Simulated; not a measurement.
# Th4S8, PBE with spin-orbit coupling: a self-consistent calculation at fixed positions

Program: an electronic-structure code (development build), plane waves with its own PAW datasets. The cell matches entry 7222862 of the Crystallography Open Database, at 1.048 times its volume per atom.

## Input

Lengths are in Å, energies in eV and positions fractional. Keys for the starting density, mixing and convergence are left out.

```yaml
crystal:
  lattice:
    - [7.381034, 0.0, 0.0]
    - [0.0, 4.340052, 0.0]
    - [0.0, 0.0, 8.750186]
  atoms:
    - { symbol: Th, position: [0.24745, 0.25, 0.11982] }
    - { symbol: Th, position: [0.25255, 0.75, 0.61982] }
    - { symbol: Th, position: [0.74745, 0.25, 0.38018] }
    - { symbol: Th, position: [0.75255, 0.75, 0.88018] }
    - { symbol: S, position: [0.8597, 0.25, 0.0698] }
    - { symbol: S, position: [0.6403, 0.75, 0.5698] }
    - { symbol: S, position: [0.3597, 0.25, 0.4302] }
    - { symbol: S, position: [0.1403, 0.75, 0.9302] }
    - { symbol: S, position: [0.9703, 0.25, 0.6662] }
    - { symbol: S, position: [0.5297, 0.75, 0.1662] }
    - { symbol: S, position: [0.4703, 0.25, 0.8338] }
    - { symbol: S, position: [0.0297, 0.75, 0.3338] }
kpoints:
  mp_grid: { grid: [3, 4, 2], shift: [0.0, 0.5, 0.5] }
magnetization:
  noncollinear: true
  spin_orbit: true
scf:
  occupations: { method: fermi_dirac }
hamiltonian:
  pseudopotentials: { kind: paw_fr }
  xc: pbe
basis:
  ecutwfc: 420
```

## Result

- Free energy: -60468.1722 eV per cell, -5039.0143 eV per atom (its zero depends on the PAW datasets)
- Energy extrapolated to zero smearing: -60468.1719 eV per cell
- Valence electrons: 96
- k-points at the start of the run: 4
- Spin: spinor wavefunctions, with every site's spin moment under 0.01 μB

Electrons near each atom are the smooth valence density's integral over a sphere (radii in Å: Th 1.40, S 1.32). The spheres may overlap, only waves up to 11 Å⁻¹ are summed, and the values aren't ionic charges.

| Atom | Electrons |
|---|---|
| Th 1 | 8.42 |
| Th 2 | 8.42 |
| Th 3 | 8.42 |
| Th 4 | 8.42 |
| S 5 | 5.48 |
| S 6 | 5.48 |
| S 7 | 5.48 |
| S 8 | 5.48 |
| S 9 | 5.31 |
| S 10 | 5.31 |
| S 11 | 5.31 |
| S 12 | 5.31 |

Long-wave Fourier components of the smooth valence density, as its integral over the cell times exp(-iG·r), in electrons:

| h k l | d, Å | Re | Im |
|---|---|---|---|
| 1 0 1 | 5.642 | 1.99 | 0.00 |
| 1 0 -1 | 5.642 | 1.99 | 0.00 |
| 0 0 2 | 4.375 | 4.33 | 0.00 |
| 0 1 1 | 3.888 | -9.13 | 0.00 |
| 0 1 -1 | 3.888 | 9.13 | 0.00 |
| 1 0 2 | 3.764 | -11.0 | 0.00 |
| 1 0 -2 | 3.764 | 11.0 | 0.00 |
| 2 0 0 | 3.691 | -11.0 | 0.00 |
| 1 1 1 | 3.440 | -6.18 | 0.00 |
| 1 1 -1 | 3.440 | -6.18 | 0.00 |
| 1 -1 1 | 3.440 | 6.18 | 0.00 |
| 1 -1 -1 | 3.440 | 6.18 | 0.00 |
| 2 0 1 | 3.400 | 1.02 | 0.00 |
| 2 0 -1 | 3.400 | -1.02 | 0.00 |

This state isn't known to be the ground state.
